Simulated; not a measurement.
# Ir, PBE: a self-consistent calculation at fixed positions

Program: an electronic-structure code (development build), plane waves with its own PAW datasets. The system is an isolated atom, molecule or cluster in a periodic box.

## Input

Lengths are in Å, energies in eV and positions fractional. Keys for the starting density, mixing and convergence are left out.

```yaml
crystal:
  lattice:
    - [9.64227, 0.0, 0.0]
    - [0.0, 8.429576, 0.0]
    - [0.0, 0.0, 5.272099]
  atoms:
    - { symbol: Ir, position: [0.015647, 0.849989, 0.134559] }
kpoints:
  mp_grid: { grid: [1, 1, 1], shift: [0.0, 0.0, 0.0] }
magnetization:
  spin_polarized: false
scf:
  occupations: { method: fermi_dirac }
  lower_state_search: "off"
hamiltonian:
  pseudopotentials: { kind: paw }
  xc: pbe
basis:
  ecutwfc: 420
```

## Result

- Free energy: -11927.3522 eV per cell, -11927.3522 eV per atom (its zero depends on the PAW datasets)
- Energy extrapolated to zero smearing: -11927.0219 eV per cell
- Valence electrons: 17
- k-points at the start of the run: 1
- Spin: not polarised

Electrons near each atom are the smooth valence density's integral over a sphere (radii in Å: Ir 1.40). The spheres may overlap, only waves up to 11 Å⁻¹ are summed, and the values aren't ionic charges.

| Atom | Electrons |
|---|---|
| Ir 1 | 15.24 |

Long-wave Fourier components of the smooth valence density, as its integral over the cell times exp(-iG·r), in electrons:

| h k l | d, Å | Re | Im |
|---|---|---|---|
| 1 0 0 | 9.642 | 15.9 | -1.57 |
| 0 1 0 | 8.430 | 9.24 | 12.7 |
| 1 1 0 | 6.346 | 9.86 | 11.1 |
| 1 -1 0 | 6.346 | 7.50 | -12.8 |
| 0 0 1 | 5.272 | 9.21 | -10.4 |
| 2 0 0 | 4.821 | 13.3 | -2.65 |
| 1 0 1 | 4.626 | 7.74 | -10.7 |
| 1 0 -1 | 4.626 | 9.68 | 8.96 |
| 0 1 1 | 4.470 | 12.9 | 1.26 |
| 0 1 -1 | 4.470 | -2.80 | 12.7 |
| 0 2 0 | 4.215 | -3.93 | 12.1 |
| 2 1 0 | 4.185 | 9.30 | 8.60 |
| 2 -1 0 | 4.185 | 5.30 | -11.5 |
| 1 1 1 | 4.055 | 12.3 | -0.02 |

This state isn't known to be the ground state.
